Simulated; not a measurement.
# ReSi2Ni6, PBE: a self-consistent calculation at fixed positions

Program: an electronic-structure code (development build), plane waves with its own PAW datasets. The cell is a known structure type with other elements put in, then strained and with its atoms displaced. It was generated, and needn't be a real material.

## Input

Lengths are in Å, energies in eV and positions fractional. Keys for the starting density, mixing and convergence are left out.

```yaml
crystal:
  lattice:
    - [6.376133, 0.004395, 0.015562]
    - [-3.18426, 5.49519, -0.029359]
    - [0.007379, -0.011816, 3.01932]
  atoms:
    - { symbol: Re, position: [0.996012, 0.997906, 0.494002] }
    - { symbol: Si, position: [0.329042, 0.666716, 0.022777] }
    - { symbol: Si, position: [0.661377, 0.325987, 0.989576] }
    - { symbol: Ni, position: [0.606688, 0.001571, 0.499659] }
    - { symbol: Ni, position: [0.389568, 0.396145, 0.518372] }
    - { symbol: Ni, position: [0.001231, 0.591893, 0.51876] }
    - { symbol: Ni, position: [0.250655, 0.016119, 0.998121] }
    - { symbol: Ni, position: [0.753068, 0.75184, 0.007092] }
    - { symbol: Ni, position: [0.009307, 0.257972, 0.985557] }
kpoints:
  mp_grid: { grid: [3, 4, 6], shift: [0.5, 0.5, 0.0] }
magnetization:
  spin_polarized: false
scf:
  occupations: { method: fermi_dirac }
  lower_state_search: "off"
hamiltonian:
  pseudopotentials: { kind: paw }
  xc: pbe
basis:
  ecutwfc: 420
```

## Result

- Free energy: -47176.4046 eV per cell, -5241.8227 eV per atom (its zero depends on the PAW datasets)
- Energy extrapolated to zero smearing: -47176.2890 eV per cell
- Valence electrons: 131
- k-points at the start of the run: 36
- Spin: not polarised

Electrons near each atom are the smooth valence density's integral over a sphere (radii in Å: Re 1.40, Si 1.40, Ni 1.38). The spheres may overlap, only waves up to 11 Å⁻¹ are summed, and the values aren't ionic charges.

| Atom | Electrons |
|---|---|
| Re 1 | 14.87 |
| Si 2 | 3.66 |
| Si 3 | 3.64 |
| Ni 4 | 17.86 |
| Ni 5 | 17.91 |
| Ni 6 | 17.84 |
| Ni 7 | 18.55 |
| Ni 8 | 18.52 |
| Ni 9 | 18.54 |

Long-wave Fourier components of the smooth valence density, as its integral over the cell times exp(-iG·r), in electrons:

| h k l | d, Å | Re | Im |
|---|---|---|---|
| 1 0 0 | 5.519 | 17.2 | -1.17 |
| 1 -1 0 | 5.512 | 17.3 | 1.98 |
| 0 1 0 | 5.497 | 15.0 | -2.71 |
| 2 -1 0 | 3.188 | -20.3 | -3.43 |
| 1 1 0 | 3.179 | -25.2 | 3.32 |
| 1 -2 0 | 3.175 | -16.8 | 0.97 |
| 0 0 1 | 3.019 | -6.04 | 3.56 |
| 2 0 0 | 2.760 | 12.0 | -0.66 |
| 2 -2 0 | 2.756 | 15.6 | -2.05 |
| 0 2 0 | 2.749 | 15.1 | -0.47 |
| 1 -1 1 | 2.657 | 14.3 | -2.26 |
| 0 1 -1 | 2.655 | 10.4 | 2.18 |
| 1 0 1 | 2.649 | 13.8 | 0.62 |
| 1 0 -1 | 2.648 | 10.5 | -1.97 |

This state isn't known to be the ground state.
